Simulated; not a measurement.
# O3PdSr2, HSE06: a self-consistent calculation at fixed positions

Program: an electronic-structure code (development build), plane waves with its own PAW datasets. The cell is strained, with displaced atoms. It was generated, and needn't be a real material. It carries a charge of +1 e.

## Input

Lengths are in Å, energies in eV and positions fractional. Keys for the starting density, mixing and convergence are left out.

```yaml
crystal:
  lattice:
    - [0.063828, 3.435872, 0.04401]
    - [3.885951, 0.071872, -0.077749]
    - [2.100215, 1.673991, -6.452594]
  atoms:
    - { symbol: O, position: [0.020994, 0.487382, 0.008269] }
    - { symbol: Pd, position: [0.009788, 0.087671, 0.013148], spin: 1.0 }
    - { symbol: O, position: [0.153854, 0.167766, 0.701605] }
    - { symbol: O, position: [0.837245, 0.852292, 0.320789] }
    - { symbol: Sr, position: [0.377816, 0.389195, 0.277979] }
    - { symbol: Sr, position: [0.646733, 0.653211, 0.700905] }
kpoints:
  mp_grid: { grid: [5, 5, 3], shift: [0, 0, 0] }
magnetization:
  spin_polarized: true
scf:
  occupations: { method: fermi_dirac }
hamiltonian:
  pseudopotentials: { kind: paw }
  xc: hse06
total_charge: 1
basis:
  ecutwfc: 420
```

## Result

- Free energy: -15782.9431 eV per cell, -2630.4905 eV per atom (its zero depends on the PAW datasets)
- Energy extrapolated to zero smearing: -15782.9431 eV per cell
- Valence electrons: 55
- k-points at the start of the run: 38
- Spin: collinear
- Total spin moment of the cell: about 1.0 μB

Electrons near each atom are the smooth valence density's integral over a sphere (radii in Å: O 0.95, Pd 1.40, Sr 1.40). The spheres may overlap, only waves up to 11 Å⁻¹ are summed, and the values aren't ionic charges. The spin moments are the program's own, from other spheres that don't overlap.

| Atom | Electrons | Spin moment, μB |
|---|---|---|
| O 1 | 6.13 | 0.22 |
| Pd 2 | 18.65 | 0.32 |
| O 3 | 5.62 | 0.13 |
| O 4 | 5.66 | 0.09 |
| Sr 5 | 8.11 | 0.00 |
| Sr 6 | 8.08 | 0.00 |

Long-wave Fourier components of the smooth valence density, as the integral over the cell of the density times exp(-iG·r), in electrons:

| h k l | d, Å | Re | Im |
|---|---|---|---|
| 0 0 1 | 6.430 | 13.6 | -1.56 |
| 0 1 1 | 3.758 | 5.12 | -8.40 |
| 0 1 0 | 3.675 | 4.11 | -6.62 |
| 1 0 0 | 3.339 | 15.2 | -0.68 |
| 1 0 1 | 3.296 | 16.3 | -2.79 |
| 0 0 2 | 3.215 | 0.68 | -2.69 |
| 0 1 2 | 2.937 | 4.09 | -5.61 |
| 0 1 -1 | 2.821 | 4.40 | -7.15 |
| 1 0 -1 | 2.715 | 13.6 | -1.97 |
| 1 0 2 | 2.646 | 13.4 | -1.94 |
| 1 1 1 | 2.621 | 19.6 | -8.08 |
| 1 -1 0 | 2.525 | 20.0 | 6.57 |
| 1 1 2 | 2.433 | -2.11 | -5.39 |
| 1 1 0 | 2.421 | 0.10 | -4.94 |

This state isn't known to be the ground state.
